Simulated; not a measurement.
# Pt2Sn2Hf2, a composed functional: a self-consistent calculation at fixed positions

Program: an electronic-structure code (development build), plane waves with its own PAW datasets. The cell is a known structure type with other elements put in, at an estimated volume, with no exact symmetry. It was generated, and needn't be a real material.

## Input

Lengths are in Å, energies in eV and positions fractional. Keys for the starting density, mixing and convergence are left out.

```yaml
crystal:
  lattice:
    - [-3.10371411, 0.0424988, 3.00139972]
    - [3.3053357, -0.13494153, 3.20302131]
    - [-0.17744033, 6.36654104, -0.09244274]
  atoms:
    - { symbol: Pt, position: [0.018104, 0.988784, 0.496784] }
    - { symbol: Pt, position: [0.486546, 0.492559, 0.00089] }
    - { symbol: Sn, position: [0.00952, 0.987411, 0.00453] }
    - { symbol: Sn, position: [0.494485, 0.490917, 0.503233] }
    - { symbol: Hf, position: [0.964719, 0.504981, 0.225189] }
    - { symbol: Hf, position: [0.478232, 0.995035, 0.745284] }
kpoints:
  mp_grid: { grid: [4, 4, 3], shift: [0.0, 0.0, 0.5] }
magnetization:
  spin_polarized: false
scf:
  occupations: { method: fermi_dirac }
  lower_state_search: "off"
hamiltonian:
  pseudopotentials: { kind: paw }
  xc: { exchange: r2scan, correlation: pbe }
basis:
  ecutwfc: 500
```

## Result

- Free energy: -68608.7486 eV per cell, -11434.7914 eV per atom (its zero depends on the PAW datasets)
- Energy extrapolated to zero smearing: -68608.6984 eV per cell
- Valence electrons: 116
- k-points at the start of the run: 26
- Spin: not polarised

Electrons near each atom are the smooth valence density's integral over a sphere (radii in Å: Pt 1.40, Sn 1.40, Hf 1.40). The spheres may overlap, only waves up to 11 Å⁻¹ are summed, and the values aren't ionic charges.

| Atom | Electrons |
|---|---|
| Pt 1 | 17.07 |
| Pt 2 | 17.16 |
| Sn 3 | 12.59 |
| Sn 4 | 12.48 |
| Hf 5 | 24.29 |
| Hf 6 | 24.25 |

Long-wave Fourier components of the smooth valence density, as the integral over the cell of the density times exp(-iG·r), in electrons:

| h k l | d, Å | Re | Im |
|---|---|---|---|
| 0 0 1 | 6.357 | 2.93 | -0.24 |
| 0 1 0 | 4.594 | -0.03 | 1.92 |
| 1 0 0 | 4.315 | -0.37 | -2.01 |
| 0 1 -1 | 3.832 | -10.4 | -39.0 |
| 0 1 1 | 3.624 | -9.98 | 37.7 |
| 1 0 1 | 3.600 | 4.02 | -37.4 |
| 1 0 -1 | 3.541 | -9.52 | 38.8 |
| 1 -1 0 | 3.196 | 4.40 | -9.59 |
| 0 0 2 | 3.179 | 4.83 | -7.18 |
| 1 1 0 | 3.097 | 4.12 | -4.46 |
| 1 -1 1 | 2.920 | -4.43 | -0.15 |
| 1 1 -1 | 2.814 | -1.78 | 1.41 |
| 1 -1 -1 | 2.795 | 0.52 | 1.70 |
| 1 1 1 | 2.755 | -2.37 | 0.25 |

This state isn't known to be the ground state.
